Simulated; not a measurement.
# Au4Se4, r2SCANh: a self-consistent calculation at fixed positions

Program: an electronic-structure code (development build), plane waves with its own PAW datasets. The cell is a crystal's, with a point defect. It was generated, and needn't be a real material.

## Input

Lengths are in Å, energies in eV and positions fractional. Keys for the starting density, mixing and convergence are left out.

```yaml
crystal:
  lattice:
    - [8.371637, 0.009676, 0.145756]
    - [0.009676, 8.841319, 0.038671]
    - [0.072878, 0.019336, 4.157612]
  atoms:
    - { symbol: Au, position: [0.978943, 0.021679, 0.057971] }
    - { symbol: Se, position: [0.00807, 0.510606, 0.974364] }
    - { symbol: Au, position: [0.515525, 0.992983, 0.997376] }
    - { symbol: Au, position: [0.486702, 0.508639, 0.020609] }
    - { symbol: Se, position: [0.243026, 0.261278, 0.465042] }
    - { symbol: Au, position: [0.257651, 0.745606, 0.511628] }
    - { symbol: Se, position: [0.74572, 0.224653, 0.565451] }
    - { symbol: Se, position: [0.732246, 0.739862, 0.492899] }
kpoints:
  mp_grid: { grid: [1, 1, 3], shift: [0, 0, 0] }
magnetization:
  spin_polarized: false
scf:
  occupations: { method: fermi_dirac }
hamiltonian:
  pseudopotentials: { kind: paw }
  xc: r2scanh
basis:
  ecutwfc: 500
```

## Result

The hybrid ran on the mesh above. Its free energy and density were then corrected to a 2×2×4 mesh, by adding the change that an r2SCAN run showed between the two meshes.

- Free energy: -74545.8819 eV per cell, -9318.2352 eV per atom (its zero depends on the PAW datasets)
- Valence electrons: 140
- k-points at the start of the run: 2
- Spin: not polarised

Electrons near each atom are the smooth valence density's integral over a sphere (radii in Å: Au 1.40, Se 1.40). The spheres may overlap, only waves up to 11 Å⁻¹ are summed, and the values aren't ionic charges.

| Atom | Electrons |
|---|---|
| Au 1 | 17.43 |
| Se 2 | 14.41 |
| Au 3 | 17.44 |
| Au 4 | 17.43 |
| Se 5 | 14.46 |
| Au 6 | 17.46 |
| Se 7 | 14.48 |
| Se 8 | 14.46 |

Long-wave Fourier components of the smooth valence density, as the integral over the cell of the density times exp(-iG·r), in electrons:

| h k l | d, Å | Re | Im |
|---|---|---|---|
| 0 1 0 | 8.841 | 2.40 | 3.17 |
| 1 0 0 | 8.368 | -4.94 | -0.84 |
| 1 1 0 | 6.083 | 4.82 | 3.21 |
| 1 -1 0 | 6.071 | -0.51 | 14.4 |
| 0 2 0 | 4.420 | 3.86 | -10.9 |
| 2 0 0 | 4.184 | 2.95 | -1.11 |
| 0 0 1 | 4.156 | 3.57 | -1.95 |
| 1 2 0 | 3.912 | 6.21 | -1.04 |
| 1 -2 0 | 3.905 | -6.93 | 8.45 |
| 2 1 0 | 3.785 | 1.36 | -1.18 |
| 2 -1 0 | 3.779 | 0.86 | 1.09 |
| 1 0 1 | 3.775 | -6.21 | 1.95 |
| 0 1 1 | 3.774 | 2.12 | -6.39 |
| 0 1 -1 | 3.748 | 0.11 | 1.26 |

This state isn't known to be the ground state.
